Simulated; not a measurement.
# Rb2O6N2, PBE: a self-consistent calculation at fixed positions

Program: an electronic-structure code (development build), plane waves with its own PAW datasets. The cell is disordered. It was generated, and needn't be a real material.

## Input

Lengths are in Å, energies in eV and positions fractional. Keys for the starting density, mixing and convergence are left out.

```yaml
crystal:
  lattice:
    - [5.529949, 1.288101, -0.350164]
    - [-0.431525, 4.744049, -0.602424]
    - [0.176959, 1.220484, 5.717469]
  atoms:
    - { symbol: Rb, position: [0.813386, 0.257193, 0.005643] }
    - { symbol: Rb, position: [0.264728, 0.5261, 0.364205] }
    - { symbol: O, position: [0.863733, 0.874813, 0.6307] }
    - { symbol: O, position: [0.750375, 0.574119, 0.399811] }
    - { symbol: O, position: [0.658115, 0.795163, 0.859448] }
    - { symbol: O, position: [0.890787, 0.233431, 0.525558] }
    - { symbol: O, position: [0.581661, 0.922451, 0.323179] }
    - { symbol: O, position: [0.279654, 0.973671, 0.017435] }
    - { symbol: "N", position: [0.454051, 0.060864, 0.705052] }
    - { symbol: "N", position: [0.186011, 0.870205, 0.739285] }
kpoints:
  mp_grid: { grid: [3, 4, 3], shift: [0.0, 0.0, 0.0] }
magnetization:
  spin_polarized: false
scf:
  occupations: { method: fermi_dirac, width: 0.0356 }
  lower_state_search: "off"
hamiltonian:
  pseudopotentials: { kind: paw }
  xc: pbe
basis:
  ecutwfc: 420
```

## Result

- Free energy: -10682.5468 eV per cell, -1068.2547 eV per atom (its zero depends on the PAW datasets)
- Energy extrapolated to zero smearing: -10682.5344 eV per cell
- Valence electrons: 64
- k-points at the start of the run: 19
- Spin: not polarised

Electrons near each atom are the smooth valence density's integral over a sphere (radii in Å: Rb 1.40, O 0.95, N 1.02). The spheres may overlap, only waves up to 11 Å⁻¹ are summed, and the values aren't ionic charges.

| Atom | Electrons |
|---|---|
| Rb 1 | 7.52 |
| Rb 2 | 7.49 |
| O 3 | 5.22 |
| O 4 | 5.28 |
| O 5 | 5.29 |
| O 6 | 5.29 |
| O 7 | 5.25 |
| O 8 | 5.28 |
| N 9 | 4.20 |
| N 10 | 4.25 |

Long-wave Fourier components of the smooth valence density, as the integral over the cell of the density times exp(-iG·r), in electrons:

| h k l | d, Å | Re | Im |
|---|---|---|---|
| 0 0 1 | 5.830 | -6.25 | 3.32 |
| 1 0 0 | 5.629 | -1.44 | 9.23 |
| 0 1 0 | 4.737 | 11.0 | 5.33 |
| 1 0 1 | 4.059 | -4.55 | -0.37 |
| 1 0 -1 | 4.040 | -2.02 | -6.80 |
| 1 1 0 | 3.911 | -2.56 | -7.39 |
| 0 1 1 | 3.828 | 3.93 | 9.22 |
| 0 1 -1 | 3.541 | 8.99 | -12.9 |
| 1 -1 0 | 3.393 | -6.06 | 4.29 |
| 1 1 1 | 3.356 | 1.77 | -5.88 |
| 1 1 -1 | 3.149 | 2.29 | -7.90 |
| 1 -1 -1 | 3.003 | -8.90 | -7.51 |
| 0 0 2 | 2.915 | 3.60 | 6.73 |
| 1 -1 1 | 2.866 | 1.51 | -1.79 |

This state isn't known to be the ground state.
